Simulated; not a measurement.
# Ge2As2Pt4, a composed functional: a self-consistent calculation at fixed positions

Program: an electronic-structure code (development build), plane waves with its own PAW datasets. The cell is a known structure type with other elements put in, at an estimated volume. It was generated, and needn't be a real material.

## Input

Lengths are in Å, energies in eV and positions fractional. Keys for the starting density, mixing and convergence are left out.

```yaml
crystal:
  lattice:
    - [2.118456, 3.669272, 0.0]
    - [-2.118456, 3.669272, 0.0]
    - [0.0, 0.0, 8.420134]
  atoms:
    - { symbol: Ge, position: [0.0, 0.0, 0.0] }
    - { symbol: Ge, position: [0.0, 0.0, 0.5] }
    - { symbol: As, position: [0.3333, 0.3334, 0.25] }
    - { symbol: As, position: [0.6666, 0.6667, 0.75] }
    - { symbol: Pt, position: [0.3333, 0.3334, 0.59] }
    - { symbol: Pt, position: [0.6666, 0.6667, 0.09] }
    - { symbol: Pt, position: [0.3333, 0.3334, 0.91] }
    - { symbol: Pt, position: [0.6667, 0.6667, 0.41] }
kpoints:
  mp_grid: { grid: [5, 5, 2], shift: [0.0, 0.0, 0.5] }
magnetization:
  spin_polarized: false
scf:
  occupations: { method: gaussian, width: 0.0145 }
  lower_state_search: "off"
hamiltonian:
  pseudopotentials: { kind: paw }
  xc: { exchange: rpbe, correlation: lyp }
basis:
  ecutwfc: 420
```

## Result

- Free energy: -68414.2205 eV per cell, -8551.7776 eV per atom (its zero depends on the PAW datasets)
- Energy extrapolated to zero smearing: -68414.2190 eV per cell
- Valence electrons: 130
- k-points at the start of the run: 25
- Spin: not polarised

Electrons near each atom are the smooth valence density's integral over a sphere (radii in Å: Ge 1.40, As 1.40, Pt 1.40). The spheres may overlap, only waves up to 11 Å⁻¹ are summed, and the values aren't ionic charges.

| Atom | Electrons |
|---|---|
| Ge 1 | 13.28 |
| Ge 2 | 13.28 |
| As 3 | 13.96 |
| As 4 | 13.96 |
| Pt 5 | 17.23 |
| Pt 6 | 17.23 |
| Pt 7 | 17.23 |
| Pt 8 | 17.23 |

Long-wave Fourier components of the smooth valence density, as its integral over the cell times exp(-iG·r), in electrons:

| h k l | d, Å | Re | Im |
|---|---|---|---|
| 0 0 2 | 4.210 | 22.2 | 0.00 |
| 0 1 0 | 3.669 | -15.4 | 0.01 |
| 1 0 0 | 3.669 | -15.4 | -0.01 |
| 1 1 0 | 3.669 | -15.4 | 0.00 |
| 0 1 1 | 3.364 | 3.68 | 0.00 |
| 0 1 -1 | 3.364 | -3.68 | 0.00 |
| 1 0 1 | 3.364 | 3.68 | -0.01 |
| 1 0 -1 | 3.364 | -3.69 | 0.00 |
| 1 1 1 | 3.364 | -3.67 | 0.00 |
| 1 1 -1 | 3.364 | 3.68 | -0.01 |
| 0 1 2 | 2.766 | 19.3 | 0.00 |
| 0 1 -2 | 2.766 | 19.3 | 0.00 |
| 1 0 2 | 2.766 | 19.3 | 0.01 |
| 1 0 -2 | 2.766 | 19.3 | 0.00 |

This state isn't known to be the ground state.
